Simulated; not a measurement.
# Pd4Tl6Hf2, PBE: a self-consistent calculation at fixed positions

Program: an electronic-structure code (development build), plane waves with its own PAW datasets. The cell is a known structure type with other elements put in, then strained and with its atoms displaced. It was generated, and needn't be a real material.

## Input

Lengths are in Å, energies in eV and positions fractional. Keys for the starting density, mixing and convergence are left out.

```yaml
crystal:
  lattice:
    - [-0.034922, 4.090514, 0.003]
    - [10.219771, -2.132208, -0.07901]
    - [0.964039, -0.013046, -7.04754]
  atoms:
    - { symbol: Pd, position: [0.945947, 0.906838, 0.176869] }
    - { symbol: Pd, position: [0.046273, 0.081404, 0.826191] }
    - { symbol: Tl, position: [0.422132, 0.829969, 0.373724] }
    - { symbol: Tl, position: [0.564193, 0.182428, 0.622754] }
    - { symbol: Tl, position: [0.2747, 0.503408, 0.778002] }
    - { symbol: Tl, position: [0.757329, 0.515296, 0.211249] }
    - { symbol: Pd, position: [0.334737, 0.582211, 0.437182] }
    - { symbol: Pd, position: [0.731549, 0.415735, 0.570912] }
    - { symbol: Tl, position: [0.854601, 0.83667, 0.8196] }
    - { symbol: Tl, position: [0.092467, 0.167089, 0.199856] }
    - { symbol: Hf, position: [0.328269, 0.696317, 0.063237] }
    - { symbol: Hf, position: [0.684073, 0.289698, 0.950962] }
kpoints:
  mp_grid: { grid: [5, 2, 3], shift: [0.5, 0.5, 0.0] }
magnetization:
  spin_polarized: false
scf:
  occupations: { method: fermi_dirac }
  lower_state_search: "off"
hamiltonian:
  pseudopotentials: { kind: paw }
  xc: pbe
basis:
  ecutwfc: 420
```

## Result

- Free energy: -127992.9179 eV per cell, -10666.0765 eV per atom (its zero depends on the PAW datasets)
- Energy extrapolated to zero smearing: -127992.7770 eV per cell
- Valence electrons: 202
- k-points at the start of the run: 15
- Spin: not polarised

Electrons near each atom are the smooth valence density's integral over a sphere (radii in Å: Pd 1.40, Tl 1.40, Hf 1.40). The spheres may overlap, only waves up to 11 Å⁻¹ are summed, and the values aren't ionic charges.

| Atom | Electrons |
|---|---|
| Pd 1 | 17.44 |
| Pd 2 | 17.41 |
| Tl 3 | 11.55 |
| Tl 4 | 11.59 |
| Tl 5 | 11.52 |
| Tl 6 | 11.53 |
| Pd 7 | 17.60 |
| Pd 8 | 17.59 |
| Tl 9 | 11.44 |
| Tl 10 | 11.38 |
| Hf 11 | 23.98 |
| Hf 12 | 23.88 |

Long-wave Fourier components of the smooth valence density, as its integral over the cell times exp(-iG·r), in electrons:

| h k l | d, Å | Re | Im |
|---|---|---|---|
| 0 1 0 | 10.097 | -15.9 | 1.13 |
| 0 0 1 | 7.040 | 26.3 | -1.90 |
| 0 1 1 | 6.206 | 52.0 | 1.05 |
| 0 1 -1 | 5.422 | -15.4 | 0.56 |
| 0 2 0 | 5.048 | -9.13 | -3.20 |
| 0 2 1 | 4.412 | -32.8 | 0.49 |
| 1 -1 0 | 4.022 | -3.35 | 5.15 |
| 1 0 0 | 3.996 | -3.92 | 4.72 |
| 0 2 -1 | 3.850 | -28.7 | -4.71 |
| 1 -1 -1 | 3.538 | -4.64 | 1.66 |
| 1 -2 0 | 3.522 | 72.6 | -7.82 |
| 0 0 2 | 3.520 | 4.45 | -2.75 |
| 1 0 1 | 3.516 | 3.60 | 1.76 |
| 0 1 2 | 3.482 | -26.1 | 2.82 |

This state isn't known to be the ground state.
